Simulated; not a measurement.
# Hg6S4K2, r2SCAN: a self-consistent calculation at fixed positions

Program: an electronic-structure code (development build), plane waves with its own PAW datasets. The cell is a known structure type with other elements put in, at an estimated volume. It was generated, and needn't be a real material.

## Input

Lengths are in Å, energies in eV and positions fractional. Keys for the starting density, mixing and convergence are left out.

```yaml
crystal:
  lattice:
    - [0.0, 4.316292, 0.0]
    - [8.079649, -2.158146, 0.0]
    - [3.568718, 0.0, -8.207508]
  atoms:
    - { symbol: Hg, position: [0.0606, 0.1212, 0.5979] }
    - { symbol: Hg, position: [0.9394, 0.8788, 0.4021] }
    - { symbol: S, position: [0.1953, 0.3906, 0.3153] }
    - { symbol: S, position: [0.8047, 0.6094, 0.6847] }
    - { symbol: Hg, position: [0.6884, 0.3768, 0.5735] }
    - { symbol: Hg, position: [0.3116, 0.6232, 0.4265] }
    - { symbol: K, position: [0.1346, 0.2692, 0.9567] }
    - { symbol: K, position: [0.8654, 0.7308, 0.0433] }
    - { symbol: Hg, position: [0.5964, 0.1928, 0.3564] }
    - { symbol: Hg, position: [0.4036, 0.8072, 0.6436] }
    - { symbol: S, position: [0.5204, 0.0408, 0.7605] }
    - { symbol: S, position: [0.4796, 0.9592, 0.2395] }
kpoints:
  mp_grid: { grid: [4, 3, 3], shift: [0.0, 0.5, 0.5] }
magnetization:
  spin_polarized: false
scf:
  occupations: { method: gaussian, width: 0.114 }
  lower_state_search: "off"
hamiltonian:
  pseudopotentials: { kind: paw }
  xc: r2scan
basis:
  ecutwfc: 500
```

## Result

- Free energy: -89673.4308 eV per cell, -7472.7859 eV per atom (its zero depends on the PAW datasets)
- Energy extrapolated to zero smearing: -89673.4165 eV per cell
- Valence electrons: 162
- k-points at the start of the run: 19
- Spin: not polarised

Electrons near each atom are the smooth valence density's integral over a sphere (radii in Å: Hg 1.40, S 1.32, K 1.40). The spheres may overlap, only waves up to 11 Å⁻¹ are summed, and the values aren't ionic charges.

| Atom | Electrons |
|---|---|
| Hg 1 | 18.77 |
| Hg 2 | 18.77 |
| S 3 | 5.40 |
| S 4 | 5.40 |
| Hg 5 | 18.78 |
| Hg 6 | 18.78 |
| K 7 | 7.80 |
| K 8 | 7.80 |
| Hg 9 | 18.72 |
| Hg 10 | 18.72 |
| S 11 | 5.43 |
| S 12 | 5.43 |

Long-wave Fourier components of the smooth valence density, as its integral over the cell times exp(-iG·r), in electrons:

| h k l | d, Å | Re | Im |
|---|---|---|---|
| 0 0 1 | 8.207 | -75.0 | 0.00 |
| 0 1 0 | 7.410 | 13.4 | 0.00 |
| 0 1 1 | 7.081 | -4.25 | 0.00 |
| 0 1 -1 | 4.654 | -3.56 | 0.00 |
| 0 1 2 | 4.412 | -11.9 | 0.00 |
| 1 0 0 | 4.144 | -5.15 | 0.00 |
| 1 -1 0 | 4.144 | -5.15 | 0.00 |
| 0 0 2 | 4.104 | 19.2 | 0.00 |
| 0 2 1 | 4.033 | -1.20 | 0.00 |
| 1 0 1 | 3.877 | 11.3 | 0.00 |
| 1 -1 -1 | 3.877 | 11.3 | 0.00 |
| 0 2 0 | 3.705 | -23.4 | 0.00 |
| 1 0 -1 | 3.544 | 5.79 | 0.00 |
| 1 -1 1 | 3.544 | 5.80 | 0.00 |

This state isn't known to be the ground state.
